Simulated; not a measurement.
# V2Te2, PBE: a self-consistent calculation at fixed positions

Program: an electronic-structure code (development build), plane waves with its own PAW datasets. The cell is a known structure type with other elements put in, at an estimated volume. It was generated, and needn't be a real material.

## Input

Lengths are in Å, energies in eV and positions fractional. Keys for the starting density, mixing and convergence are left out.

```yaml
crystal:
  lattice:
    - [2.96731198, 2.96731198, 0.0]
    - [-2.96731198, 2.96731198, 0.0]
    - [0.0, 0.0, 5.93462396]
  atoms:
    - { symbol: V, position: [0.0, 0.0, 0.0], spin: 3.0 }
    - { symbol: V, position: [0.5, 0.5, 0.5], spin: 3.0 }
    - { symbol: Te, position: [0.0, 0.0, 0.5] }
    - { symbol: Te, position: [0.5, 0.5, 0.0] }
kpoints:
  mp_grid: { grid: [4, 4, 3], shift: [0.5, 0.5, 0.5] }
magnetization:
  spin_polarized: true
scf:
  occupations: { method: fermi_dirac, width: 0.0801 }
hamiltonian:
  pseudopotentials: { kind: paw }
  xc: pbe
basis:
  ecutwfc: 420
```

## Result

- Free energy: -19784.5326 eV per cell, -4946.1332 eV per atom (its zero depends on the PAW datasets)
- Energy extrapolated to zero smearing: -19784.4858 eV per cell
- Valence electrons: 58
- k-points at the start of the run: 6
- Spin: collinear
- Total spin moment of the cell: about 6.0 μB

Electrons near each atom are the smooth valence density's integral over a sphere (radii in Å: V 1.40, Te 1.40). The spheres may overlap, only waves up to 11 Å⁻¹ are summed, and the values aren't ionic charges. The spin moments are the program's own, from other spheres that don't overlap.

| Atom | Electrons | Spin moment, μB |
|---|---|---|
| V 1 | 11.74 | 2.74 |
| V 2 | 11.74 | 2.74 |
| Te 3 | 14.16 | -0.10 |
| Te 4 | 14.16 | -0.10 |

Long-wave Fourier components of the smooth valence density, as the integral over the cell of the density times exp(-iG·r), in electrons:

| h k l | d, Å | Re | Im |
|---|---|---|---|
| 0 1 1 | 3.426 | -2.76 | 0.00 |
| 0 1 -1 | 3.426 | -2.76 | 0.00 |
| 1 0 1 | 3.426 | -2.76 | 0.00 |
| 1 0 -1 | 3.426 | -2.76 | 0.00 |
| 0 0 2 | 2.967 | 35.1 | 0.00 |
| 1 1 0 | 2.967 | 35.1 | 0.00 |
| 1 -1 0 | 2.967 | 35.1 | 0.00 |
| 0 2 0 | 2.098 | 25.0 | 0.00 |
| 1 1 2 | 2.098 | 25.0 | 0.00 |
| 1 1 -2 | 2.098 | 25.0 | 0.00 |
| 1 -1 2 | 2.098 | 25.0 | 0.00 |
| 1 -1 -2 | 2.098 | 25.0 | 0.00 |
| 2 0 0 | 2.098 | 25.0 | 0.00 |
| 0 1 3 | 1.789 | -0.02 | 0.00 |

This state isn't known to be the ground state.
